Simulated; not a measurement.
# Ru3LaB2, r2SCAN: a self-consistent calculation at fixed positions

Program: an electronic-structure code (development build), plane waves with its own PAW datasets. The cell is a known structure type with other elements put in, then strained and with its atoms displaced. It was generated, and needn't be a real material.

## Input

Lengths are in Å, energies in eV and positions fractional. Keys for the starting density, mixing and convergence are left out.

```yaml
crystal:
  lattice:
    - [5.47008, -0.043866, -0.006585]
    - [-2.773029, 4.833205, -0.012756]
    - [-0.003773, -0.010616, 3.158152]
  atoms:
    - { symbol: Ru, position: [0.501075, 0.011952, 0.488295] }
    - { symbol: Ru, position: [0.496181, 0.493918, 0.496933] }
    - { symbol: Ru, position: [0.992325, 0.490257, 0.50976] }
    - { symbol: La, position: [0.003719, 0.010938, 0.020737] }
    - { symbol: B, position: [0.338525, 0.668887, 0.998118] }
    - { symbol: B, position: [0.662996, 0.332841, 0.015757] }
kpoints:
  mp_grid: { grid: [4, 4, 6], shift: [0.5, 0.5, 0.5] }
magnetization:
  spin_polarized: false
scf:
  occupations: { method: gaussian, width: 0.0664 }
  lower_state_search: "off"
hamiltonian:
  pseudopotentials: { kind: paw }
  xc: r2scan
basis:
  ecutwfc: 500
```

## Result

- Free energy: -24252.2583 eV per cell, -4042.0431 eV per atom (its zero depends on the PAW datasets)
- Energy extrapolated to zero smearing: -24252.2525 eV per cell
- Valence electrons: 65
- k-points at the start of the run: 48
- Spin: not polarised

Electrons near each atom are the smooth valence density's integral over a sphere (radii in Å: Ru 1.40, La 1.40, B 1.15). The spheres may overlap, only waves up to 11 Å⁻¹ are summed, and the values aren't ionic charges.

| Atom | Electrons |
|---|---|
| Ru 1 | 15.46 |
| Ru 2 | 15.47 |
| Ru 3 | 15.45 |
| La 4 | 8.36 |
| B 5 | 2.92 |
| B 6 | 3.08 |

Long-wave Fourier components of the smooth valence density, as the integral over the cell of the density times exp(-iG·r), in electrons:

| h k l | d, Å | Re | Im |
|---|---|---|---|
| 0 1 0 | 4.811 | -8.05 | -2.77 |
| 1 -1 0 | 4.788 | -7.97 | -0.59 |
| 1 0 0 | 4.723 | -8.17 | 0.25 |
| 0 0 1 | 3.158 | -23.0 | -1.05 |
| 1 -2 0 | 2.786 | -3.27 | -1.08 |
| 1 1 0 | 2.748 | -3.31 | -0.03 |
| 2 -1 0 | 2.735 | -3.39 | 0.19 |
| 0 1 -1 | 2.648 | 10.7 | 2.64 |
| 1 -1 1 | 2.638 | 10.3 | 0.31 |
| 1 -1 -1 | 2.635 | 10.6 | 1.14 |
| 0 1 1 | 2.632 | 10.3 | -0.06 |
| 1 0 -1 | 2.632 | 10.3 | -1.30 |
| 1 0 1 | 2.619 | 10.4 | 0.65 |
| 0 2 0 | 2.405 | 24.0 | 0.02 |

This state isn't known to be the ground state.
